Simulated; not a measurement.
# Ru4Nd2, BLYP: a self-consistent calculation at fixed positions

Program: an electronic-structure code (development build), plane waves with its own PAW datasets. The cell is strained, with displaced atoms. It was generated, and needn't be a real material.

## Input

Lengths are in Å, energies in eV and positions fractional. Keys for the starting density, mixing and convergence are left out.

```yaml
crystal:
  lattice:
    - [0.036947, 3.880606, 3.801533]
    - [3.839576, -0.000368, 3.838847]
    - [3.875146, 3.953491, -0.035938]
  atoms:
    - { symbol: Ru, position: [0.575669, 0.656662, 0.605412] }
    - { symbol: Ru, position: [0.1341, 0.601736, 0.661128] }
    - { symbol: Ru, position: [0.701351, 0.622628, 0.098949] }
    - { symbol: Ru, position: [0.631187, 0.156441, 0.630646] }
    - { symbol: Nd, position: [0.001976, 0.006544, 0.0202] }
    - { symbol: Nd, position: [0.275445, 0.283512, 0.275999] }
kpoints:
  mp_grid: { grid: [4, 4, 4], shift: [0.0, 0.0, 0.0] }
magnetization:
  spin_polarized: false
scf:
  occupations: { method: cold, width: 0.0128 }
  lower_state_search: "off"
hamiltonian:
  pseudopotentials: { kind: paw }
  xc: blyp
basis:
  ecutwfc: 420
```

## Result

- Free energy: -38269.4138 eV per cell, -6378.2356 eV per atom (its zero depends on the PAW datasets)
- Energy extrapolated to zero smearing: -38269.4139 eV per cell
- Valence electrons: 92
- k-points at the start of the run: 36
- Spin: not polarised

Electrons near each atom are the smooth valence density's integral over a sphere (radii in Å: Ru 1.40, Nd 1.40). The spheres may overlap, only waves up to 11 Å⁻¹ are summed, and the values aren't ionic charges.

| Atom | Electrons |
|---|---|
| Ru 1 | 15.27 |
| Ru 2 | 15.37 |
| Ru 3 | 15.26 |
| Ru 4 | 15.19 |
| Nd 5 | 11.67 |
| Nd 6 | 11.68 |

Long-wave Fourier components of the smooth valence density, as its integral over the cell times exp(-iG·r), in electrons:

| h k l | d, Å | Re | Im |
|---|---|---|---|
| 0 0 1 | 4.517 | -7.04 | 9.65 |
| 0 1 0 | 4.463 | -11.6 | 6.50 |
| 1 1 1 | 4.462 | -11.2 | -2.39 |
| 1 0 0 | 4.406 | -7.10 | 8.04 |
| 1 0 1 | 3.916 | 11.4 | 1.63 |
| 0 1 1 | 3.838 | -0.73 | 1.30 |
| 1 1 0 | 3.838 | -1.69 | 3.59 |
| 1 1 2 | 2.767 | 9.63 | -13.4 |
| 0 1 -1 | 2.767 | 10.7 | 3.48 |
| 1 -1 0 | 2.716 | 9.39 | 0.93 |
| 2 1 1 | 2.715 | 8.34 | -16.4 |
| 1 2 1 | 2.715 | 10.2 | -3.84 |
| 1 0 -1 | 2.713 | 12.9 | 6.11 |
| 1 0 2 | 2.377 | 12.9 | 17.3 |

This state isn't known to be the ground state.
